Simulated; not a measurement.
# In2Au2Mn2, PBE0: a self-consistent calculation at fixed positions

Program: an electronic-structure code (development build), plane waves with its own PAW datasets. The cell is a known structure type with other elements put in, at an estimated volume. It was generated, and needn't be a real material.

## Input

Lengths are in Å, energies in eV and positions fractional. Keys for the starting density, mixing and convergence are left out.

```yaml
crystal:
  lattice:
    - [4.710699, 0.0, 0.0]
    - [-2.35535, 4.079587, 0.0]
    - [0.0, 0.0, 6.069052]
  atoms:
    - { symbol: In, position: [0.3333, 0.6667, 0.75], spin: 0.0 }
    - { symbol: In, position: [0.6666, 0.3333, 0.25], spin: 0.0 }
    - { symbol: Au, position: [0.3333, 0.6667, 0.25], spin: 0.0 }
    - { symbol: Au, position: [0.6666, 0.3333, 0.75], spin: 0.0 }
    - { symbol: Mn, position: [0.0, 0.0, 0.0], spin: 4.5 }
    - { symbol: Mn, position: [0.0, 0.0, 0.5], spin: 4.5 }
kpoints:
  mp_grid: { grid: [3, 3, 2], shift: [0, 0, 0] }
magnetization:
  spin_polarized: true
scf:
  occupations: { method: fermi_dirac }
  lower_state_search: full
hamiltonian:
  pseudopotentials: { kind: paw }
  xc: pbe0
basis:
  ecutwfc: 420
```

## Result

The hybrid ran on the mesh above. Its free energy and density were then corrected to a 5×5×3 mesh, by adding the change that a PBE run showed between the two meshes.

- Free energy: -45298.5583 eV per cell, -7549.7597 eV per atom (its zero depends on the PAW datasets)
- Valence electrons: 94
- Spin: collinear
- Total spin moment of the cell: about 9.6 μB

Electrons near each atom are the smooth valence density's integral over a sphere (radii in Å: In 1.40, Au 1.40, Mn 1.40). The spheres may overlap, only waves up to 11 Å⁻¹ are summed, and the values aren't ionic charges. The spin moments are the program's own, from other spheres that don't overlap.

| Atom | Electrons | Spin moment, μB |
|---|---|---|
| In 1 | 11.57 | -0.01 |
| In 2 | 11.57 | -0.01 |
| Au 3 | 17.96 | 0.08 |
| Au 4 | 17.96 | 0.08 |
| Mn 5 | 13.77 | 4.55 |
| Mn 6 | 13.77 | 4.54 |

Long-wave Fourier components of the smooth valence density, as its integral over the cell times exp(-iG·r), in electrons:

| h k l | d, Å | Re | Im |
|---|---|---|---|
| 0 1 0 | 4.080 | -0.04 | 0.00 |
| 1 0 0 | 4.080 | -0.05 | -0.01 |
| 1 -1 0 | 4.080 | -0.05 | -0.01 |
| 0 1 1 | 3.386 | 7.96 | 0.00 |
| 0 1 -1 | 3.386 | -7.95 | 0.00 |
| 1 0 1 | 3.386 | -7.95 | 0.00 |
| 1 0 -1 | 3.386 | 7.95 | 0.00 |
| 1 -1 1 | 3.386 | 7.95 | 0.00 |
| 1 -1 -1 | 3.386 | -7.95 | 0.00 |
| 0 0 2 | 3.034 | -18.4 | 0.00 |
| 0 1 2 | 2.435 | 33.4 | 0.00 |
| 0 1 -2 | 2.435 | 33.4 | 0.00 |
| 1 0 2 | 2.435 | 33.4 | 0.00 |
| 1 0 -2 | 2.435 | 33.3 | 0.00 |

This state isn't known to be the ground state.
